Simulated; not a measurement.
# Co2Sb2S2, revPBE: a self-consistent calculation at fixed positions

Program: an electronic-structure code (development build), plane waves with its own PAW datasets. The cell is strained, with displaced atoms. It was generated, and needn't be a real material.

## Input

Lengths are in Å, energies in eV and positions fractional. Keys for the starting density, mixing and convergence are left out.

```yaml
crystal:
  lattice:
    - [4.940506, -0.065463, 0.006915]
    - [-0.078615, 5.899105, 0.040755]
    - [0.00512, 0.025127, 3.589622]
  atoms:
    - { symbol: Co, position: [0.270499, 0.018677, 0.962702] }
    - { symbol: Co, position: [0.705932, 0.466695, 0.55743] }
    - { symbol: Sb, position: [0.031859, 0.370635, 0.00764] }
    - { symbol: Sb, position: [0.954617, 0.869933, 0.537803] }
    - { symbol: S, position: [0.420026, 0.655155, 0.895463] }
    - { symbol: S, position: [0.50872, 0.126395, 0.411518] }
kpoints:
  mp_grid: { grid: [4, 3, 5], shift: [0.0, 0.0, 0.5] }
magnetization:
  spin_polarized: false
scf:
  occupations: { method: fermi_dirac }
  lower_state_search: "off"
hamiltonian:
  pseudopotentials: { kind: paw }
  xc: revpbe
basis:
  ecutwfc: 420
```

## Result

- Free energy: -25050.2419 eV per cell, -4175.0403 eV per atom (its zero depends on the PAW datasets)
- Energy extrapolated to zero smearing: -25050.1907 eV per cell
- Valence electrons: 76
- k-points at the start of the run: 31
- Spin: not polarised

Electrons near each atom are the smooth valence density's integral over a sphere (radii in Å: Co 1.39, Sb 1.40, S 1.32). The spheres may overlap, only waves up to 11 Å⁻¹ are summed, and the values aren't ionic charges.

| Atom | Electrons |
|---|---|
| Co 1 | 17.40 |
| Co 2 | 17.02 |
| Sb 3 | 13.26 |
| Sb 4 | 13.13 |
| S 5 | 5.44 |
| S 6 | 5.54 |

Long-wave Fourier components of the smooth valence density, as its integral over the cell times exp(-iG·r), in electrons:

| h k l | d, Å | Re | Im |
|---|---|---|---|
| 0 1 0 | 5.897 | 0.85 | -4.49 |
| 1 0 0 | 4.939 | 8.87 | -1.34 |
| 1 -1 0 | 3.837 | 1.96 | -23.3 |
| 1 1 0 | 3.738 | 0.12 | -21.5 |
| 0 0 1 | 3.589 | 0.62 | 10.2 |
| 0 1 1 | 3.085 | 6.17 | -10.2 |
| 0 1 -1 | 3.047 | 11.9 | -6.83 |
| 0 2 0 | 2.949 | 21.6 | 14.7 |
| 1 0 1 | 2.908 | 1.17 | -28.3 |
| 1 0 -1 | 2.899 | 3.61 | -28.2 |
| 1 -1 -1 | 2.630 | -16.3 | 9.81 |
| 1 -1 1 | 2.613 | -3.79 | 15.5 |
| 1 1 1 | 2.604 | -9.33 | -10.4 |
| 1 1 -1 | 2.575 | -20.7 | -18.5 |

This state isn't known to be the ground state.
